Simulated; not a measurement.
# Pt4In4Cl4, a composed functional: a self-consistent calculation at fixed positions

Program: an electronic-structure code (development build), plane waves with its own PAW datasets. The cell is a known structure type with other elements put in, at an estimated volume, with no exact symmetry. It was generated, and needn't be a real material.

## Input

Lengths are in Å, energies in eV and positions fractional. Keys for the starting density, mixing and convergence are left out.

```yaml
crystal:
  lattice:
    - [7.06196805, 0.12607127, -0.05934721]
    - [0.07571202, 4.35099827, -0.06669248]
    - [-0.06811911, -0.12746534, 7.93596535]
  atoms:
    - { symbol: Pt, position: [0.266509, 0.216857, 0.369387] }
    - { symbol: Pt, position: [0.225774, 0.735762, 0.876755] }
    - { symbol: Pt, position: [0.772956, 0.240311, 0.119096] }
    - { symbol: Pt, position: [0.708298, 0.751563, 0.623505] }
    - { symbol: In, position: [0.160442, 0.222347, 0.06654] }
    - { symbol: In, position: [0.341045, 0.760856, 0.566134] }
    - { symbol: In, position: [0.661691, 0.250295, 0.44254] }
    - { symbol: In, position: [0.833583, 0.742657, 0.933004] }
    - { symbol: Cl, position: [0.026552, 0.234453, 0.674559] }
    - { symbol: Cl, position: [0.440253, 0.743304, 0.176307] }
    - { symbol: Cl, position: [0.522616, 0.240392, 0.816643] }
    - { symbol: Cl, position: [0.965469, 0.751919, 0.303112] }
kpoints:
  mp_grid: { grid: [3, 4, 3], shift: [0.5, 0.5, 0.0] }
magnetization:
  spin_polarized: false
scf:
  occupations: { method: fermi_dirac }
  lower_state_search: "off"
hamiltonian:
  pseudopotentials: { kind: paw }
  xc: { exchange: { rpbe: 0.85, rpw86: 0.15 }, correlation: pbe }
basis:
  ecutwfc: 420
```

## Result

- Free energy: -76974.1131 eV per cell, -6414.5094 eV per atom (its zero depends on the PAW datasets)
- Energy extrapolated to zero smearing: -76974.0143 eV per cell
- Valence electrons: 152
- k-points at the start of the run: 18
- Spin: not polarised

Electrons near each atom are the smooth valence density's integral over a sphere (radii in Å: Pt 1.40, In 1.40, Cl 1.28). The spheres may overlap, only waves up to 11 Å⁻¹ are summed, and the values aren't ionic charges.

| Atom | Electrons |
|---|---|
| Pt 1 | 16.96 |
| Pt 2 | 16.93 |
| Pt 3 | 16.92 |
| Pt 4 | 17.03 |
| In 5 | 11.56 |
| In 6 | 11.54 |
| In 7 | 11.51 |
| In 8 | 11.52 |
| Cl 9 | 6.14 |
| Cl 10 | 6.16 |
| Cl 11 | 6.16 |
| Cl 12 | 6.15 |

Long-wave Fourier components of the smooth valence density, as its integral over the cell times exp(-iG·r), in electrons:

| h k l | d, Å | Re | Im |
|---|---|---|---|
| 0 0 1 | 7.932 | 1.01 | 0.20 |
| 1 0 0 | 7.058 | -1.20 | -1.19 |
| 1 0 -1 | 5.316 | 20.5 | 2.05 |
| 1 0 1 | 5.231 | 16.8 | -3.12 |
| 0 1 0 | 4.347 | 5.15 | 0.43 |
| 0 0 2 | 3.966 | 13.6 | -1.85 |
| 0 1 -1 | 3.863 | 32.2 | 3.22 |
| 0 1 1 | 3.764 | -35.4 | -2.83 |
| 1 1 0 | 3.760 | 1.23 | -4.82 |
| 1 -1 0 | 3.645 | -0.57 | -0.72 |
| 2 0 0 | 3.529 | -46.6 | -1.94 |
| 1 0 -2 | 3.482 | -25.7 | 1.21 |
| 1 1 -1 | 3.446 | 11.5 | 4.12 |
| 1 0 2 | 3.434 | 23.7 | 4.13 |

This state isn't known to be the ground state.
